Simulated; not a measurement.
# SrSn2Al2, PBEsol: a self-consistent calculation at fixed positions

Program: an electronic-structure code (development build), plane waves with its own PAW datasets. The cell is a known structure type with other elements put in, at an estimated volume. It was generated, and needn't be a real material.

## Input

Lengths are in Å, energies in eV and positions fractional. Keys for the starting density, mixing and convergence are left out.

```yaml
crystal:
  lattice:
    - [2.063859, 3.574709, 0.0]
    - [-2.063859, 3.574709, 0.0]
    - [0.0, -2.383139, 8.747023]
  atoms:
    - { symbol: Sr, position: [0.0, 0.0, 0.0] }
    - { symbol: Sn, position: [0.2086, 0.2086, 0.6258] }
    - { symbol: Sn, position: [0.7914, 0.7914, 0.3742] }
    - { symbol: Al, position: [0.40736, 0.40736, 0.22208] }
    - { symbol: Al, position: [0.59264, 0.59264, 0.77792] }
kpoints:
  mp_grid: { grid: [5, 5, 2], shift: [0.5, 0.5, 0.0] }
magnetization:
  spin_polarized: false
scf:
  occupations: { method: gaussian, width: 0.1841 }
  lower_state_search: "off"
hamiltonian:
  pseudopotentials: { kind: paw }
  xc: pbesol
basis:
  ecutwfc: 420
```

## Result

- Free energy: -16439.9839 eV per cell, -3287.9968 eV per atom (its zero depends on the PAW datasets)
- Energy extrapolated to zero smearing: -16439.9541 eV per cell
- Valence electrons: 44
- k-points at the start of the run: 18
- Spin: not polarised

Electrons near each atom are the smooth valence density's integral over a sphere (radii in Å: Sr 1.40, Sn 1.40, Al 1.40). The spheres may overlap, only waves up to 11 Å⁻¹ are summed, and the values aren't ionic charges.

| Atom | Electrons |
|---|---|
| Sr 1 | 8.15 |
| Sn 2 | 12.27 |
| Sn 3 | 12.27 |
| Al 4 | 2.07 |
| Al 5 | 2.07 |

Long-wave Fourier components of the smooth valence density, as its integral over the cell times exp(-iG·r), in electrons:

| h k l | d, Å | Re | Im |
|---|---|---|---|
| 0 0 1 | 8.747 | -8.46 | 0.00 |
| 0 0 2 | 4.373 | 3.78 | 0.00 |
| 0 1 0 | 3.542 | 8.76 | 0.00 |
| 1 0 0 | 3.542 | 8.76 | 0.00 |
| 1 1 -1 | 3.542 | 8.77 | 0.00 |
| 0 1 -1 | 3.449 | -9.81 | 0.00 |
| 1 0 -1 | 3.449 | -9.81 | 0.00 |
| 1 1 0 | 3.449 | -9.81 | 0.00 |
| 0 1 1 | 3.139 | 12.5 | 0.00 |
| 1 0 1 | 3.139 | 12.5 | 0.00 |
| 1 1 -2 | 3.139 | 12.6 | 0.00 |
| 0 1 -2 | 2.954 | 20.8 | 0.00 |
| 1 0 -2 | 2.954 | 20.8 | 0.00 |
| 1 1 1 | 2.954 | 20.8 | 0.00 |

This state isn't known to be the ground state.
